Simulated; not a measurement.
# O3PbTi, a composed functional: a self-consistent calculation at fixed positions

Program: an electronic-structure code (development build), plane waves with its own PAW datasets. The cell is strained, with displaced atoms. It was generated, and needn't be a real material.

## Input

Lengths are in Å, energies in eV and positions fractional. Keys for the starting density, mixing and convergence are left out.

```yaml
crystal:
  lattice:
    - [3.89263169, 0.02205449, -0.00762259]
    - [0.02205449, 3.94728904, 0.03104334]
    - [-0.00807344, 0.03287943, 4.06946009]
  atoms:
    - { symbol: O, position: [0.47265003, 0.013134, 0.62392533], spin: 0.0 }
    - { symbol: O, position: [0.00051761, 0.49476001, 0.61463795], spin: 0.0 }
    - { symbol: O, position: [0.51194804, 0.53485586, 0.13058227], spin: 0.0 }
    - { symbol: Pb, position: [0.98381786, 0.01300033, 0.00461872], spin: 0.0 }
    - { symbol: Ti, position: [0.49414587, 0.49745957, 0.55399699], spin: 1.0 }
kpoints:
  mp_grid: { grid: [3, 3, 3], shift: [0, 0, 0] }
magnetization:
  spin_polarized: true
scf:
  occupations: { method: fermi_dirac }
hamiltonian:
  pseudopotentials: { kind: paw }
  xc:
    exchange: pbe
    correlation: pbe
    exx: { coeff: 0.345, omega: 0.131 }
basis:
  ecutwfc: 420
```

## Result

The hybrid ran on the mesh above. Its free energy and density were then corrected to a 5×5×5 mesh, by adding the change that a PBE run showed between the two meshes.

- Free energy: -16115.9142 eV per cell, -3223.1828 eV per atom (its zero depends on the PAW datasets)
- Valence electrons: 44
- k-points at the start of the run: 14
- Spin: collinear, with every site's spin moment under 0.01 μB

Electrons near each atom are the smooth valence density's integral over a sphere (radii in Å: O 0.95, Pb 1.40, Ti 1.40). The spheres may overlap, only waves up to 11 Å⁻¹ are summed, and the values aren't ionic charges.

| Atom | Electrons |
|---|---|
| O 1 | 5.77 |
| O 2 | 5.78 |
| O 3 | 5.79 |
| Pb 4 | 11.81 |
| Ti 5 | 12.09 |

Long-wave Fourier components of the smooth valence density, as the integral over the cell of the density times exp(-iG·r), in electrons:

| h k l | d, Å | Re | Im |
|---|---|---|---|
| 0 0 1 | 4.069 | -2.72 | 5.80 |
| 0 1 0 | 3.947 | -4.21 | -0.38 |
| 1 0 0 | 3.892 | -4.23 | 0.11 |
| 0 1 1 | 2.856 | 11.8 | 1.38 |
| 1 0 -1 | 2.818 | 9.25 | 1.12 |
| 0 1 -1 | 2.811 | 9.52 | -0.28 |
| 1 0 1 | 2.807 | 11.0 | 2.28 |
| 1 1 0 | 2.787 | 9.04 | -1.26 |
| 1 -1 0 | 2.756 | 9.10 | 1.06 |
| 1 1 1 | 2.308 | 7.30 | -6.47 |
| 1 -1 -1 | 2.297 | 6.79 | 7.65 |
| 1 1 -1 | 2.291 | 8.38 | 5.27 |
| 1 -1 1 | 2.267 | 8.51 | -4.02 |
| 0 0 2 | 2.034 | 8.35 | -12.7 |

This state isn't known to be the ground state. A hybrid can settle in a wrong state on a partly filled d or f shell, so these values are doubtful.
